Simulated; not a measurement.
# B2O6Li2Cd2, r2SCAN with spin-orbit coupling: a self-consistent calculation at fixed positions

Program: an electronic-structure code (development build), plane waves with its own PAW datasets. The cell is strained, with displaced atoms. It was generated, and needn't be a real material.

## Input

Lengths are in Å, energies in eV and positions fractional. Keys for the starting density, mixing and convergence are left out.

```yaml
crystal:
  lattice:
    - [2.261383, 4.172314, 2.66845]
    - [6.31645, 0.247542, 0.105936]
    - [-0.119847, 0.075584, -5.184638]
  atoms:
    - { symbol: B, position: [0.192495, 0.726029, 0.916787] }
    - { symbol: B, position: [0.806568, 0.282777, 0.064053] }
    - { symbol: O, position: [0.37197, 0.815359, 0.836611] }
    - { symbol: O, position: [0.647573, 0.174082, 0.131228] }
    - { symbol: O, position: [0.255222, 0.69917, 0.206528] }
    - { symbol: O, position: [0.713504, 0.288074, 0.777233] }
    - { symbol: Li, position: [0.409813, 0.349109, 0.342601] }
    - { symbol: Li, position: [0.558202, 0.657604, 0.645403] }
    - { symbol: Cd, position: [0.120801, 0.240351, 0.726627] }
    - { symbol: Cd, position: [0.829623, 0.769323, 0.245806] }
    - { symbol: O, position: [0.018523, 0.337042, 0.284482] }
    - { symbol: O, position: [0.976615, 0.660742, 0.731307] }
kpoints:
  mp_grid: { grid: [5, 4, 4], shift: [0.0, 0.5, 0.0] }
magnetization:
  noncollinear: true
  spin_orbit: true
scf:
  occupations: { method: fermi_dirac, width: 0.1226 }
hamiltonian:
  pseudopotentials: { kind: paw_fr }
  xc: r2scan
basis:
  ecutwfc: 500
```

## Result

- Free energy: -20663.5397 eV per cell, -1721.9616 eV per atom (its zero depends on the PAW datasets)
- Energy extrapolated to zero smearing: -20663.5397 eV per cell
- Valence electrons: 88
- k-points at the start of the run: 40
- Spin: spinor wavefunctions, with every site's spin moment under 0.01 μB

Electrons near each atom are the smooth valence density's integral over a sphere (radii in Å: B 1.15, O 0.95, Li 1.40, Cd 1.40). The spheres may overlap, only waves up to 11 Å⁻¹ are summed, and the values aren't ionic charges.

| Atom | Electrons |
|---|---|
| B 1 | 5.00 |
| B 2 | 5.40 |
| O 3 | 5.79 |
| O 4 | 5.79 |
| O 5 | 5.90 |
| O 6 | 5.94 |
| Li 7 | 3.48 |
| Li 8 | 3.91 |
| Cd 9 | 18.67 |
| Cd 10 | 18.67 |
| O 11 | 5.93 |
| O 12 | 5.91 |

Long-wave Fourier components of the smooth valence density, as its integral over the cell times exp(-iG·r), in electrons:

| h k l | d, Å | Re | Im |
|---|---|---|---|
| 0 1 0 | 5.479 | -4.54 | -0.01 |
| 1 1 0 | 4.559 | -11.8 | -1.79 |
| 0 0 1 | 4.400 | 5.70 | 0.75 |
| 1 0 -1 | 4.374 | -24.0 | 0.61 |
| 1 0 0 | 4.121 | 18.6 | 3.09 |
| 1 1 -1 | 4.052 | -15.7 | 0.24 |
| 0 1 1 | 3.906 | 23.7 | 2.12 |
| 1 2 0 | 3.102 | -16.5 | -2.43 |
| 0 1 -1 | 3.095 | -14.5 | 2.86 |
| 1 -1 -1 | 3.012 | -6.04 | 1.52 |
| 0 2 0 | 2.740 | -44.4 | 0.67 |
| 2 1 -1 | 2.720 | 20.5 | 4.00 |
| 1 2 -1 | 2.710 | 7.07 | -1.86 |
| 1 -1 0 | 2.709 | 2.58 | 4.55 |

This state isn't known to be the ground state.
